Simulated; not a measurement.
# SrNbO3, LDA with spin-orbit coupling: a self-consistent calculation at fixed positions

Program: an electronic-structure code (development build), plane waves with its own PAW datasets. The cell is a known structure type with other elements put in, at an estimated volume. It was generated, and needn't be a real material.

## Input

Lengths are in Å, energies in eV and positions fractional. Keys for the starting density, mixing and convergence are left out.

```yaml
crystal:
  lattice:
    - [3.953257, 0.0, 0.0]
    - [0.0, 3.897049, 0.0]
    - [-0.006931, 0.0, 3.924938]
  atoms:
    - { symbol: Sr, position: [0.9, 0.0, 0.8983] }
    - { symbol: Nb, position: [0.416, 0.5, 0.3803], spin: 1, spin_axis: [-0.00177, 0.0, 1.0] }
    - { symbol: O, position: [0.3733, 0.0, 0.393] }
    - { symbol: O, position: [0.3821, 0.5, 0.896] }
    - { symbol: O, position: [0.8769, 0.5, 0.397] }
kpoints:
  mp_grid: { grid: [5, 5, 5], shift: [0.0, 0.5, 0.0] }
magnetization:
  noncollinear: true
  spin_orbit: true
scf:
  occupations: { method: gaussian, width: 0.0225 }
hamiltonian:
  pseudopotentials: { kind: paw_fr }
  xc: lda
basis:
  ecutwfc: 420
```

## Result

- Free energy: -9561.0864 eV per cell, -1912.2173 eV per atom (its zero depends on the PAW datasets)
- Energy extrapolated to zero smearing: -9561.0862 eV per cell
- Valence electrons: 41
- k-points at the start of the run: 65
- Spin: spinor wavefunctions
- Total spin moment of the cell: about (0.0, 0.0, 0.1) μB

Electrons near each atom are the smooth valence density's integral over a sphere (radii in Å: Sr 1.40, Nb 1.40, O 0.95). The spheres may overlap, only waves up to 11 Å⁻¹ are summed, and the values aren't ionic charges. The spin moments are the program's own, under a smooth weight round each atom that overlaps its neighbours', so an atom can show some of a neighbour's spin and they needn't add up to the total.

| Atom | Electrons | Spin moment (x, y, z), μB |
|---|---|---|
| Sr 1 | 8.08 | 0.00, 0.00, 0.00 |
| Nb 2 | 12.68 | 0.02, 0.00, 0.04 |
| O 3 | 5.80 | 0.01, 0.00, 0.01 |
| O 4 | 5.80 | 0.01, 0.00, 0.02 |
| O 5 | 5.82 | 0.00, 0.00, 0.01 |

Long-wave Fourier components of the smooth valence density, as its integral over the cell times exp(-iG·r), in electrons:

| h k l | d, Å | Re | Im |
|---|---|---|---|
| 1 0 0 | 3.953 | -6.24 | -4.33 |
| 0 0 1 | 3.925 | -5.40 | -5.39 |
| 0 1 0 | 3.897 | -7.61 | 0.00 |
| 1 0 -1 | 2.788 | 6.01 | -1.83 |
| 1 0 1 | 2.783 | 2.09 | 5.77 |
| 1 1 0 | 2.775 | 5.86 | 2.42 |
| 1 -1 0 | 2.775 | 5.86 | 2.42 |
| 0 1 1 | 2.765 | 4.53 | 4.02 |
| 0 1 -1 | 2.765 | 4.53 | -4.02 |
| 1 1 -1 | 2.267 | 9.05 | 2.23 |
| 1 -1 -1 | 2.267 | 9.05 | 2.23 |
| 1 1 1 | 2.265 | 1.07 | 8.93 |
| 1 -1 1 | 2.265 | 1.07 | 8.93 |
| 2 0 0 | 1.977 | 2.75 | 14.2 |

This state isn't known to be the ground state.
